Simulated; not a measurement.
# Ag6Sn2F6Br2, PBE: a self-consistent calculation at fixed positions

Program: an electronic-structure code (development build), plane waves with its own PAW datasets. The cell is a stack of two films. It was generated, and needn't be a real material.

## Input

Lengths are in Å, energies in eV and positions fractional. Keys for the starting density, mixing and convergence are left out.

```yaml
crystal:
  lattice:
    - [4.893275, 0.054612, 0.076899]
    - [-0.643303, 5.029804, 0.067125]
    - [0.186179, 0.178786, 11.247264]
  atoms:
    - { symbol: Ag, position: [0.788865, 0.947324, 0.384323] }
    - { symbol: Ag, position: [0.802013, 0.470111, 0.382783] }
    - { symbol: Ag, position: [0.478173, 0.454555, 0.12402] }
    - { symbol: Ag, position: [0.46035, 0.938822, 0.129325] }
    - { symbol: Ag, position: [0.962978, 0.202076, 0.127738] }
    - { symbol: Ag, position: [0.31388, 0.709022, 0.375762] }
    - { symbol: Sn, position: [0.304042, 0.214745, 0.379667] }
    - { symbol: Sn, position: [0.971479, 0.708955, 0.125093] }
    - { symbol: F, position: [0.996365, 0.907743, 0.967129] }
    - { symbol: F, position: [0.777317, 0.150055, 0.731699] }
    - { symbol: F, position: [0.450736, 0.461631, 0.847566] }
    - { symbol: F, position: [0.341436, 0.597623, 0.622782] }
    - { symbol: F, position: [0.130121, 0.792786, 0.807142] }
    - { symbol: F, position: [0.642041, 0.26833, 0.579743] }
    - { symbol: Br, position: [0.227853, 0.686679, 0.910077] }
    - { symbol: Br, position: [0.539947, 0.370845, 0.694292] }
kpoints:
  mp_grid: { grid: [4, 4, 2], shift: [0.0, 0.0, 0.5] }
magnetization:
  spin_polarized: false
scf:
  occupations: { method: methfessel_paxton, width: 0.2582 }
  lower_state_search: "off"
hamiltonian:
  pseudopotentials: { kind: paw }
  xc: pbe
basis:
  ecutwfc: 420
```

## Result

- Free energy: -67982.9371 eV per cell, -4248.9336 eV per atom (its zero depends on the PAW datasets)
- Energy extrapolated to zero smearing: -67982.9336 eV per cell
- Valence electrons: 198
- k-points at the start of the run: 16
- Spin: not polarised

Electrons near each atom are the smooth valence density's integral over a sphere (radii in Å: Ag 1.40, Sn 1.40, F 0.96, Br 1.40). The spheres may overlap, only waves up to 11 Å⁻¹ are summed, and the values aren't ionic charges.

| Atom | Electrons |
|---|---|
| Ag 1 | 18.33 |
| Ag 2 | 18.34 |
| Ag 3 | 18.34 |
| Ag 4 | 18.38 |
| Ag 5 | 18.34 |
| Ag 6 | 18.37 |
| Sn 7 | 12.45 |
| Sn 8 | 12.73 |
| F 9 | 6.86 |
| F 10 | 6.78 |
| F 11 | 6.86 |
| F 12 | 6.75 |
| F 13 | 7.13 |
| F 14 | 7.03 |
| Br 15 | 9.49 |
| Br 16 | 9.12 |

Long-wave Fourier components of the smooth valence density, as its integral over the cell times exp(-iG·r), in electrons:

| h k l | d, Å | Re | Im |
|---|---|---|---|
| 0 0 1 | 11.239 | 2.33 | -57.7 |
| 0 0 2 | 5.620 | -2.48 | 0.55 |
| 0 1 0 | 5.035 | -7.33 | 5.04 |
| 1 0 0 | 4.858 | -11.5 | 1.23 |
| 0 1 1 | 4.649 | 11.7 | -0.63 |
| 0 1 -1 | 4.543 | 3.74 | 11.4 |
| 1 0 1 | 4.519 | 13.5 | -14.9 |
| 1 0 -1 | 4.402 | 3.78 | -10.8 |
| 0 1 2 | 3.809 | -18.9 | 3.58 |
| 0 0 3 | 3.746 | -2.88 | -68.8 |
| 1 0 2 | 3.742 | 7.45 | 13.1 |
| 1 -1 0 | 3.719 | -4.79 | 4.22 |
| 0 1 -2 | 3.694 | 22.3 | 5.17 |
| 1 0 -2 | 3.612 | 2.12 | -11.7 |

This state isn't known to be the ground state.
